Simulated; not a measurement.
# Ag2As4Ce2, a composed functional: a self-consistent calculation at fixed positions

Program: an electronic-structure code (development build), plane waves with its own PAW datasets. The cell is disordered. It was generated, and needn't be a real material.

## Input

Lengths are in Å, energies in eV and positions fractional. Keys for the starting density, mixing and convergence are left out.

```yaml
crystal:
  lattice:
    - [5.622003, -0.593419, 0.535548]
    - [0.547631, 6.023924, 0.159128]
    - [0.459232, -0.666595, 5.521089]
  atoms:
    - { symbol: Ag, position: [0.801331, 0.2569, 0.472666] }
    - { symbol: Ag, position: [0.221076, 0.252779, 0.026392] }
    - { symbol: As, position: [0.71811, 0.914995, 0.706877] }
    - { symbol: As, position: [0.669975, 0.330327, 0.063804] }
    - { symbol: Ce, position: [0.279504, 0.006917, 0.499806] }
    - { symbol: Ce, position: [0.833722, 0.794262, 0.166345] }
    - { symbol: As, position: [0.505105, 0.565193, 0.685323] }
    - { symbol: As, position: [0.147064, 0.53659, 0.416598] }
kpoints:
  mp_grid: { grid: [3, 3, 4], shift: [0.5, 0.5, 0.5] }
magnetization:
  spin_polarized: false
scf:
  occupations: { method: fermi_dirac, width: 0.0417 }
  lower_state_search: "off"
hamiltonian:
  pseudopotentials: { kind: paw }
  xc: { exchange: rpw86, correlation: pbe }
basis:
  ecutwfc: 420
```

## Result

- Free energy: -48094.8864 eV per cell, -6011.8608 eV per atom (its zero depends on the PAW datasets)
- Energy extrapolated to zero smearing: -48094.8374 eV per cell
- Valence electrons: 122
- k-points at the start of the run: 18
- Spin: not polarised

Electrons near each atom are the smooth valence density's integral over a sphere (radii in Å: Ag 1.40, As 1.40, Ce 1.40). The spheres may overlap, only waves up to 11 Å⁻¹ are summed, and the values aren't ionic charges.

| Atom | Electrons |
|---|---|
| Ag 1 | 18.31 |
| Ag 2 | 18.10 |
| As 3 | 14.26 |
| As 4 | 13.96 |
| Ce 5 | 9.34 |
| Ce 6 | 9.35 |
| As 7 | 14.01 |
| As 8 | 14.09 |

Long-wave Fourier components of the smooth valence density, as its integral over the cell times exp(-iG·r), in electrons:

| h k l | d, Å | Re | Im |
|---|---|---|---|
| 0 1 0 | 6.029 | -9.61 | -22.1 |
| 1 0 0 | 5.578 | -3.04 | 12.7 |
| 0 0 1 | 5.462 | -12.2 | -0.12 |
| 1 0 1 | 4.328 | -12.4 | -23.6 |
| 0 1 -1 | 4.230 | 13.0 | -18.6 |
| 1 1 0 | 4.103 | 2.71 | 5.04 |
| 1 -1 0 | 4.086 | 5.39 | 11.9 |
| 0 1 1 | 3.887 | -11.2 | -5.41 |
| 1 -1 1 | 3.627 | 13.5 | -0.57 |
| 1 0 -1 | 3.582 | 1.95 | 12.5 |
| 1 1 1 | 3.414 | -11.0 | 4.16 |
| 1 1 -1 | 3.161 | -17.4 | -2.47 |
| 0 2 0 | 3.014 | -9.06 | 9.05 |
| 1 -1 -1 | 3.004 | 37.0 | -28.3 |

This state isn't known to be the ground state.
